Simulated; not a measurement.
# As2Ru4, PBE: a self-consistent calculation at fixed positions

Program: an electronic-structure code (development build), plane waves with its own PAW datasets. The cell is a known structure type with other elements put in, at an estimated volume. It was generated, and needn't be a real material.

## Input

Lengths are in Å, energies in eV and positions fractional. Keys for the starting density, mixing and convergence are left out.

```yaml
crystal:
  lattice:
    - [4.15301437, 0.0, 0.0]
    - [-2.07650769, 3.59661807, 0.0]
    - [0.0, 0.0, 5.23548728]
  atoms:
    - { symbol: As, position: [0.3333, 0.6667, 0.25] }
    - { symbol: As, position: [0.6666, 0.3333, 0.75] }
    - { symbol: Ru, position: [0.3333, 0.6667, 0.75], spin: 2, spin_axis: [0.95898, -0.28287, -0.01847] }
    - { symbol: Ru, position: [0.6666, 0.3333, 0.25], spin: 2, spin_axis: [0.41284, 0.70934, -0.57131] }
    - { symbol: Ru, position: [0.0, 0.0, 0.0], spin: 2, spin_axis: [0.46406, -0.54374, -0.69928] }
    - { symbol: Ru, position: [0.0, 0.0, 0.5], spin: 2, spin_axis: [0.11124, -0.77947, -0.61649] }
kpoints:
  mp_grid: { grid: [5, 5, 4], shift: [0.0, 0.0, 0.0] }
magnetization:
  noncollinear: true
  spin_orbit: false
scf:
  occupations: { method: fermi_dirac }
hamiltonian:
  pseudopotentials: { kind: paw }
  xc: pbe
basis:
  ecutwfc: 420
```

## Result

- Free energy: -33225.5973 eV per cell, -5537.5996 eV per atom (its zero depends on the PAW datasets)
- Energy extrapolated to zero smearing: -33225.4991 eV per cell
- Valence electrons: 94
- k-points at the start of the run: 100
- Spin: spinor wavefunctions, with every site's spin moment under 0.01 μB

Electrons near each atom are the smooth valence density's integral over a sphere (radii in Å: As 1.40, Ru 1.40). The spheres may overlap, only waves up to 11 Å⁻¹ are summed, and the values aren't ionic charges.

| Atom | Electrons |
|---|---|
| As 1 | 14.76 |
| As 2 | 14.76 |
| Ru 3 | 15.70 |
| Ru 4 | 15.70 |
| Ru 5 | 15.48 |
| Ru 6 | 15.48 |

Long-wave Fourier components of the smooth valence density, as the integral over the cell of the density times exp(-iG·r), in electrons:

| h k l | d, Å | Re | Im |
|---|---|---|---|
| 0 1 0 | 3.597 | 0.05 | 0.00 |
| 1 -1 0 | 3.597 | 0.04 | -0.01 |
| 1 0 0 | 3.597 | 0.04 | -0.01 |
| 0 1 1 | 2.965 | 0.61 | 0.00 |
| 0 1 -1 | 2.965 | -0.61 | 0.00 |
| 1 -1 1 | 2.965 | 0.61 | 0.00 |
| 1 -1 -1 | 2.965 | -0.61 | 0.00 |
| 1 0 1 | 2.965 | -0.61 | 0.00 |
| 1 0 -1 | 2.965 | 0.61 | 0.00 |
| 0 0 2 | 2.618 | -18.2 | 0.00 |
| 0 1 2 | 2.116 | 26.6 | 0.00 |
| 0 1 -2 | 2.116 | 26.6 | 0.00 |
| 1 -1 2 | 2.116 | 26.6 | 0.00 |
| 1 -1 -2 | 2.116 | 26.6 | 0.00 |

This state isn't known to be the ground state.
